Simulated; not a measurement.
# Rh2PtRb2, PBE: a self-consistent calculation at fixed positions

Program: an electronic-structure code (development build), plane waves with its own PAW datasets. The cell is a known structure type with other elements put in, at an estimated volume. It was generated, and needn't be a real material.

## Input

Lengths are in Å, energies in eV and positions fractional. Keys for the starting density, mixing and convergence are left out.

```yaml
crystal:
  lattice:
    - [0.0, 0.0, 3.561199]
    - [4.828164, -3.585658, 1.7806]
    - [4.828164, 3.585658, -1.7806]
  atoms:
    - { symbol: Rh, position: [0.705, 0.795, 0.205], spin: 1, spin_axis: [1.0, 0.0, 0.0] }
    - { symbol: Rh, position: [0.295, 0.205, 0.795], spin: 1, spin_axis: [-0.5, 0.86602, 0.0] }
    - { symbol: Pt, position: [0.0, 0.0, 0.0] }
    - { symbol: Rb, position: [0.5, 0.685, 0.685] }
    - { symbol: Rb, position: [0.5, 0.315, 0.315] }
kpoints:
  mp_grid: { grid: [6, 3, 3], shift: [0.5, 0.5, 0.5] }
magnetization:
  noncollinear: true
  spin_orbit: false
scf:
  occupations: { method: fermi_dirac, width: 0.0149 }
hamiltonian:
  pseudopotentials: { kind: paw }
  xc: pbe
basis:
  ecutwfc: 420
```

## Result

- Free energy: -31858.7970 eV per cell, -6371.7594 eV per atom (its zero depends on the PAW datasets)
- Energy extrapolated to zero smearing: -31858.7954 eV per cell
- Valence electrons: 70
- k-points at the start of the run: 18
- Spin: spinor wavefunctions
- Total spin moment of the cell: about (0.3, 0.6, 0.0) μB

Electrons near each atom are the smooth valence density's integral over a sphere (radii in Å: Rh 1.40, Pt 1.40, Rb 1.40). The spheres may overlap, only waves up to 11 Å⁻¹ are summed, and the values aren't ionic charges. The spin moments are the program's own, under a smooth weight round each atom that overlaps its neighbours', so an atom can show some of a neighbour's spin and they needn't add up to the total.

| Atom | Electrons | Spin moment (x, y, z), μB |
|---|---|---|
| Rh 1 | 16.52 | 0.10, 0.18, 0.00 |
| Rh 2 | 16.52 | 0.10, 0.18, 0.00 |
| Pt 3 | 17.56 | 0.08, 0.14, 0.00 |
| Rb 4 | 7.53 | 0.00, 0.00, 0.00 |
| Rb 5 | 7.53 | 0.00, 0.00, 0.00 |

Long-wave Fourier components of the smooth valence density, as its integral over the cell times exp(-iG·r), in electrons:

| h k l | d, Å | Re | Im |
|---|---|---|---|
| 0 0 1 | 5.757 | 18.3 | 0.00 |
| 0 1 0 | 5.757 | 18.3 | 0.00 |
| 0 1 1 | 4.828 | 34.0 | 0.00 |
| 0 1 -1 | 3.586 | 2.02 | 0.00 |
| 1 0 -1 | 3.341 | -7.88 | 0.00 |
| 1 1 0 | 3.341 | -7.88 | 0.00 |
| 1 0 0 | 3.190 | -3.82 | 0.00 |
| 1 1 -1 | 3.190 | -3.82 | 0.00 |
| 0 2 1 | 2.937 | 23.9 | 0.00 |
| 0 1 2 | 2.937 | 23.9 | 0.00 |
| 0 0 2 | 2.879 | -12.4 | 0.00 |
| 0 2 0 | 2.879 | -12.4 | 0.00 |
| 1 0 -2 | 2.661 | 8.98 | 0.00 |
| 1 1 1 | 2.661 | 8.98 | 0.00 |

A later search on this cell and these settings reached a state 1.6 meV per atom lower, so the state above isn't the ground state.
